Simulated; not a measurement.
# Cs2N10Cr4, PBE +U: a self-consistent calculation at fixed positions

Program: an electronic-structure code (development build), plane waves with its own PAW datasets. The cell is disordered. It was generated, and needn't be a real material.

## Input

Lengths are in Å, energies in eV and positions fractional. Keys for the starting density, mixing and convergence are left out.

```yaml
crystal:
  lattice:
    - [5.856275, 0.890292, 2.01572]
    - [1.346425, 8.289305, 0.221176]
    - [-4.984755, -0.045959, 4.854709]
  atoms:
    - { symbol: Cs, position: [0.352964, 0.972297, 0.405401] }
    - { symbol: Cs, position: [0.069803, 0.340973, 0.890496] }
    - { symbol: "N", position: [0.884133, 0.224299, 0.42045] }
    - { symbol: "N", position: [0.859218, 0.429465, 0.285442] }
    - { symbol: Cr, position: [0.077067, 0.767611, 0.927572], spin: 3.0 }
    - { symbol: Cr, position: [0.497214, 0.532436, 0.451924], spin: 3.0 }
    - { symbol: Cr, position: [0.649134, 0.15431, 0.896027], spin: 3.0 }
    - { symbol: Cr, position: [0.505356, 0.529955, 0.918938], spin: 3.0 }
    - { symbol: "N", position: [0.65396, 0.990776, 0.159895] }
    - { symbol: "N", position: [0.776711, 0.695698, 0.989185] }
    - { symbol: "N", position: [0.66642, 0.716745, 0.213512] }
    - { symbol: "N", position: [0.398762, 0.886159, 0.951023] }
    - { symbol: "N", position: [0.22453, 0.353769, 0.378075] }
    - { symbol: "N", position: [0.172017, 0.535548, 0.562668] }
    - { symbol: "N", position: [0.943957, 0.812256, 0.398852] }
    - { symbol: "N", position: [0.242978, 0.772275, 0.67984] }
  symmetry: { detect: false, time_reversal: true }
kpoints:
  mp_grid: { grid: [4, 3, 3], shift: [0.0, 0.0, 0.0] }
magnetization:
  spin_polarized: true
scf:
  occupations: { method: fermi_dirac, width: 0.0524 }
  lower_state_search: "off"
hamiltonian:
  pseudopotentials: { kind: paw }
  xc: pbe
  hubbard:
    projectors: all-electron-ortho-atomic
    sites: [{ species: Cr, l: d, u_eff: 4.03 }]
basis:
  ecutwfc: 420
```

## Result

- Free energy: -28649.9515 eV per cell, -1790.6220 eV per atom (its zero depends on the PAW datasets)
- Energy extrapolated to zero smearing: -28649.9164 eV per cell
- Valence electrons: 124
- k-points at the start of the run: 19
- Spin: collinear
- Total spin moment of the cell: about 8.2 μB

Electrons near each atom are the smooth valence density's integral over a sphere (radii in Å: Cs 1.40, N 1.02, Cr 1.40). The spheres may overlap, only waves up to 11 Å⁻¹ are summed, and the values aren't ionic charges. The spin moments are the program's own, from other spheres that don't overlap.

| Atom | Electrons | Spin moment, μB |
|---|---|---|
| Cs 1 | 6.70 | 0.02 |
| Cs 2 | 6.70 | 0.05 |
| N 3 | 4.21 | 1.18 |
| N 4 | 4.26 | -0.25 |
| Cr 5 | 12.82 | 3.77 |
| Cr 6 | 12.71 | -3.94 |
| Cr 7 | 12.78 | 3.96 |
| Cr 8 | 12.91 | 3.69 |
| N 9 | 4.26 | -0.73 |
| N 10 | 4.34 | -0.90 |
| N 11 | 4.27 | 0.23 |
| N 12 | 4.31 | -0.36 |
| N 13 | 4.32 | 0.28 |
| N 14 | 4.30 | -0.08 |
| N 15 | 4.21 | -0.25 |
| N 16 | 4.37 | -0.43 |

Long-wave Fourier components of the smooth valence density, as its integral over the cell times exp(-iG·r), in electrons:

| h k l | d, Å | Re | Im |
|---|---|---|---|
| 0 1 0 | 8.012 | -16.2 | 14.3 |
| 0 0 1 | 6.222 | 13.9 | 2.66 |
| 1 0 -1 | 5.399 | -12.2 | 13.5 |
| 1 0 0 | 5.367 | -13.0 | 1.08 |
| 1 1 0 | 5.194 | 16.9 | 6.65 |
| 1 1 -1 | 5.123 | 10.8 | -5.52 |
| 0 1 1 | 5.001 | 7.38 | 5.00 |
| 0 1 -1 | 4.831 | 9.48 | 7.88 |
| 1 -1 -1 | 4.027 | -12.3 | 2.67 |
| 0 2 0 | 4.006 | 0.59 | -2.17 |
| 1 -1 0 | 3.968 | -3.16 | 1.74 |
| 1 2 0 | 3.764 | -15.8 | 15.5 |
| 1 2 -1 | 3.700 | 14.0 | 7.49 |
| 0 2 1 | 3.424 | -6.33 | -13.4 |

This state isn't known to be the ground state.
